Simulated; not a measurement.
# Gd2Co4, a composed functional: a self-consistent calculation at fixed positions

Program: an electronic-structure code (development build), plane waves with its own PAW datasets. The cell is a known structure type with other elements put in, at an estimated volume. It was generated, and needn't be a real material.

## Input

Lengths are in Å, energies in eV and positions fractional. Keys for the starting density, mixing and convergence are left out.

```yaml
crystal:
  lattice:
    - [0.0, 3.627131, 3.627131]
    - [3.627131, 0.0, 3.627131]
    - [3.627131, 3.627131, 0.0]
  atoms:
    - { symbol: Gd, position: [0.0, 0.0, 0.0] }
    - { symbol: Gd, position: [0.25, 0.25, 0.25] }
    - { symbol: Co, position: [0.625, 0.625, 0.625] }
    - { symbol: Co, position: [0.125, 0.625, 0.625] }
    - { symbol: Co, position: [0.625, 0.625, 0.125] }
    - { symbol: Co, position: [0.625, 0.125, 0.625] }
kpoints:
  mp_grid: { grid: [3, 3, 3], shift: [0, 0, 0] }
magnetization:
  spin_polarized: false
scf:
  occupations: { method: fermi_dirac, width: 0.1229 }
hamiltonian:
  pseudopotentials: { kind: paw }
  xc: { exchange: pbe, correlation: pbe, exx: { coeff: 0.362 } }
basis:
  ecutwfc: 420
```

## Result

The hybrid ran on the mesh above. Its free energy and density were then corrected to a 4×4×4 mesh, by adding the change that a PBE run showed between the two meshes.

- Free energy: -39135.2539 eV per cell, -6522.5423 eV per atom (its zero depends on the PAW datasets)
- Valence electrons: 104
- Spin: not polarised

Electrons near each atom are the smooth valence density's integral over a sphere (radii in Å: Gd 1.40, Co 1.39). The spheres may overlap, only waves up to 11 Å⁻¹ are summed, and the values aren't ionic charges.

| Atom | Electrons |
|---|---|
| Gd 1 | 16.16 |
| Gd 2 | 16.16 |
| Co 3 | 16.77 |
| Co 4 | 16.73 |
| Co 5 | 16.77 |
| Co 6 | 16.77 |

Long-wave Fourier components of the smooth valence density, as its integral over the cell times exp(-iG·r), in electrons:

| h k l | d, Å | Re | Im |
|---|---|---|---|
| 0 0 1 | 4.188 | -7.15 | 7.15 |
| 0 1 0 | 4.188 | -7.16 | 7.15 |
| 1 0 0 | 4.188 | -7.22 | 7.22 |
| 1 1 1 | 4.188 | -7.15 | -7.15 |
| 0 1 1 | 3.627 | 0.00 | 0.06 |
| 1 0 1 | 3.627 | 0.00 | -0.03 |
| 0 1 -1 | 2.565 | 18.4 | 0.00 |
| 1 0 -1 | 2.565 | 18.4 | -0.01 |
| 1 1 2 | 2.565 | 18.3 | 0.00 |
| 1 2 1 | 2.565 | 18.4 | 0.00 |
| 1 -1 0 | 2.565 | 18.3 | 0.01 |
| 2 1 1 | 2.565 | 18.4 | 0.00 |
| 0 1 2 | 2.187 | 22.2 | 22.2 |
| 0 2 1 | 2.187 | 22.3 | 22.2 |

This state isn't known to be the ground state.
